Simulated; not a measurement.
# W, r2SCAN: a self-consistent calculation at fixed positions

Program: an electronic-structure code (development build), plane waves with its own PAW datasets. The system is an isolated atom, molecule or cluster in a periodic box.

## Input

Lengths are in Å, energies in eV and positions fractional. Keys for the starting density, mixing and convergence are left out.

```yaml
crystal:
  lattice:
    - [10.768903, 0.0, 0.0]
    - [0.0, 10.768903, 0.0]
    - [0.0, 0.0, 10.768903]
  atoms:
    - { symbol: W, position: [0.5, 0.5, 0.5], spin: 4.0 }
kpoints:
  mp_grid: { grid: [1, 1, 1], shift: [0.0, 0.0, 0.0] }
magnetization:
  spin_polarized: true
scf:
  occupations: { method: gaussian, width: 0.016 }
hamiltonian:
  pseudopotentials: { kind: paw }
  xc: r2scan
basis:
  ecutwfc: 500
```

## Result

- Free energy: -10389.3330 eV per cell, -10389.3330 eV per atom (its zero depends on the PAW datasets)
- Energy extrapolated to zero smearing: -10389.3330 eV per cell
- Valence electrons: 14
- k-points at the start of the run: 1
- Spin: collinear
- Total spin moment of the cell: about 6.0 μB

Electrons near each atom are the smooth valence density's integral over a sphere (radii in Å: W 1.40). The spheres may overlap, only waves up to 11 Å⁻¹ are summed, and the values aren't ionic charges. The spin moments are the program's own, from other spheres that don't overlap.

| Atom | Electrons | Spin moment, μB |
|---|---|---|
| W 1 | 12.09 | 6.00 |

Long-wave Fourier components of the smooth valence density, as its integral over the cell times exp(-iG·r), in electrons:

| h k l | d, Å | Re | Im |
|---|---|---|---|
| 0 0 1 | 10.769 | -13.2 | 0.00 |
| 0 1 0 | 10.769 | -13.2 | 0.00 |
| 1 0 0 | 10.769 | -13.2 | 0.00 |
| 0 1 1 | 7.615 | 12.5 | 0.00 |
| 0 1 -1 | 7.615 | 12.5 | 0.00 |
| 1 0 1 | 7.615 | 12.5 | 0.00 |
| 1 0 -1 | 7.615 | 12.5 | 0.00 |
| 1 1 0 | 7.615 | 12.5 | 0.00 |
| 1 -1 0 | 7.615 | 12.5 | 0.00 |
| 1 1 1 | 6.217 | -11.8 | 0.00 |
| 1 1 -1 | 6.217 | -11.8 | 0.00 |
| 1 -1 1 | 6.217 | -11.8 | 0.00 |
| 1 -1 -1 | 6.217 | -11.8 | 0.00 |
| 0 0 2 | 5.385 | 11.2 | 0.00 |

This state isn't known to be the ground state.
